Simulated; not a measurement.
# BrI2NLi6, PBE: a self-consistent calculation at fixed positions

Program: an electronic-structure code (development build), plane waves with its own PAW datasets. The cell is a slab in vacuum. It was generated, and needn't be a real material.

## Input

Lengths are in Å, energies in eV and positions fractional. Keys for the starting density, mixing and convergence are left out.

```yaml
crystal:
  lattice:
    - [6.593633, 0.0, 0.0]
    - [3.40162, 5.704253, 0.0]
    - [0.0, 0.0, 20.88682556]
  atoms:
    - { symbol: Br, position: [0.022029, 0.054851, 0.40695509] }
    - { symbol: I, position: [0.035371, 0.043883, 0.59304491] }
    - { symbol: I, position: [0.391689, 0.335223, 0.4773523] }
    - { symbol: "N", position: [0.78881, 0.664639, 0.53246166] }
    - { symbol: Li, position: [0.823042, 0.833836, 0.49022846] }
    - { symbol: Li, position: [0.43352, 0.868752, 0.48520426] }
    - { symbol: Li, position: [0.608453, 0.561743, 0.57852442] }
    - { symbol: Li, position: [0.983399, 0.559254, 0.58831597] }
    - { symbol: Li, position: [0.610808, 0.950475, 0.57898451] }
    - { symbol: Li, position: [0.829108, 0.474875, 0.47653693] }
kpoints:
  mp_grid: { grid: [3, 3, 1], shift: [0.0, 0.5, 0.0] }
magnetization:
  spin_polarized: false
scf:
  occupations: { method: fermi_dirac }
  lower_state_search: "off"
hamiltonian:
  pseudopotentials: { kind: paw }
  xc: pbe
efield:
  axis: 3
  dipole_correction: true
basis:
  ecutwfc: 420
```

## Result

- Free energy: -19426.8951 eV per cell, -1942.6895 eV per atom (its zero depends on the PAW datasets)
- Energy extrapolated to zero smearing: -19426.8950 eV per cell
- Valence electrons: 64
- k-points at the start of the run: 5
- Spin: not polarised

Electrons near each atom are the smooth valence density's integral over a sphere (radii in Å: Br 1.40, I 1.40, N 1.02, Li 1.40). The spheres may overlap, only waves up to 11 Å⁻¹ are summed, and the values aren't ionic charges.

| Atom | Electrons |
|---|---|
| Br 1 | 6.04 |
| I 2 | 15.09 |
| I 3 | 15.08 |
| N 4 | 5.05 |
| Li 5 | 4.10 |
| Li 6 | 2.60 |
| Li 7 | 2.92 |
| Li 8 | 3.70 |
| Li 9 | 2.97 |
| Li 10 | 3.62 |

Long-wave Fourier components of the smooth valence density, as its integral over the cell times exp(-iG·r), in electrons:

| h k l | d, Å | Re | Im |
|---|---|---|---|
| 0 0 1 | 20.887 | -57.7 | 7.40 |
| 0 0 2 | 10.443 | 41.6 | -11.7 |
| 0 0 3 | 6.962 | -21.8 | 11.1 |
| 1 1 0 | 5.754 | 4.81 | 0.23 |
| 0 1 0 | 5.704 | 7.86 | -8.22 |
| 1 0 0 | 5.663 | 8.56 | -1.74 |
| 1 1 1 | 5.547 | 2.27 | 0.38 |
| 1 1 -1 | 5.547 | -6.86 | -3.98 |
| 0 1 1 | 5.503 | -7.45 | 11.7 |
| 0 1 -1 | 5.503 | -2.43 | 3.05 |
| 1 0 1 | 5.466 | -7.46 | 7.50 |
| 1 0 -1 | 5.466 | -3.13 | -4.63 |
| 0 0 4 | 5.222 | 5.09 | -5.98 |
| 1 1 2 | 5.040 | -11.9 | 2.43 |

This state isn't known to be the ground state.
